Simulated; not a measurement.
# Cd4F7Te, PBEsol: a self-consistent calculation at fixed positions

Program: an electronic-structure code (development build), plane waves with its own PAW datasets. The cell is a crystal's, with a point defect. It was generated, and needn't be a real material.

## Input

Lengths are in Å, energies in eV and positions fractional. Keys for the starting density, mixing and convergence are left out.

```yaml
crystal:
  lattice:
    - [-2.803173, 5.563993, 2.779015]
    - [2.812764, -2.772306, 5.548239]
    - [2.78548, 2.767525, 0.011251]
  atoms:
    - { symbol: Cd, position: [0.001396, 0.013968, 0.955711] }
    - { symbol: Cd, position: [0.98204, 0.508664, 0.469314] }
    - { symbol: Cd, position: [0.498659, 0.747936, 0.702631] }
    - { symbol: Cd, position: [0.497018, 0.179596, 0.227255] }
    - { symbol: F, position: [0.121752, 0.190847, 0.478663] }
    - { symbol: F, position: [0.121546, 0.714305, 0.946785] }
    - { symbol: F, position: [0.609944, 0.936442, 0.202583] }
    - { symbol: Te, position: [0.632591, 0.484711, 0.663254] }
    - { symbol: F, position: [0.354164, 0.560398, 0.32143] }
    - { symbol: F, position: [0.371311, 0.094191, 0.897167] }
    - { symbol: F, position: [0.862087, 0.327148, 0.103397] }
    - { symbol: F, position: [0.896228, 0.81115, 0.574409] }
kpoints:
  mp_grid: { grid: [3, 3, 5], shift: [0.0, 0.5, 0.0] }
magnetization:
  spin_polarized: false
scf:
  occupations: { method: gaussian, width: 0.047 }
  lower_state_search: "off"
hamiltonian:
  pseudopotentials: { kind: paw }
  xc: pbesol
total_charge: 1
basis:
  ecutwfc: 420
```

## Result

- Free energy: -45244.8358 eV per cell, -3770.4030 eV per atom (its zero depends on the PAW datasets)
- Energy extrapolated to zero smearing: -45244.8340 eV per cell
- Valence electrons: 144
- k-points at the start of the run: 23
- Spin: not polarised

Electrons near each atom are the smooth valence density's integral over a sphere (radii in Å: Cd 1.40, F 0.96, Te 1.40). The spheres may overlap, only waves up to 11 Å⁻¹ are summed, and the values aren't ionic charges.

| Atom | Electrons |
|---|---|
| Cd 1 | 18.50 |
| Cd 2 | 18.85 |
| Cd 3 | 19.02 |
| Cd 4 | 19.32 |
| F 5 | 6.65 |
| F 6 | 6.63 |
| F 7 | 6.73 |
| Te 8 | 14.57 |
| F 9 | 6.62 |
| F 10 | 6.78 |
| F 11 | 6.65 |
| F 12 | 6.65 |

Long-wave Fourier components of the smooth valence density, as its integral over the cell times exp(-iG·r), in electrons:

| h k l | d, Å | Re | Im |
|---|---|---|---|
| 0 1 0 | 6.699 | -0.69 | 1.71 |
| 1 0 0 | 6.434 | -3.91 | 5.61 |
| 1 -1 0 | 5.123 | -1.52 | -7.46 |
| 1 1 0 | 4.273 | -3.14 | -8.64 |
| 0 0 1 | 3.757 | -5.25 | 2.93 |
| 1 0 1 | 3.753 | -1.42 | -4.41 |
| 0 1 1 | 3.365 | 7.09 | -12.4 |
| 0 2 0 | 3.350 | 8.25 | -16.5 |
| 1 -1 1 | 3.339 | -1.03 | 16.1 |
| 1 -2 0 | 3.217 | 46.3 | -2.42 |
| 2 0 0 | 3.217 | 55.1 | -0.99 |
| 1 1 1 | 3.214 | 50.9 | 23.8 |
| 0 1 -1 | 3.196 | 59.9 | -4.57 |
| 2 -1 0 | 3.127 | 7.49 | -3.56 |

This state isn't known to be the ground state.
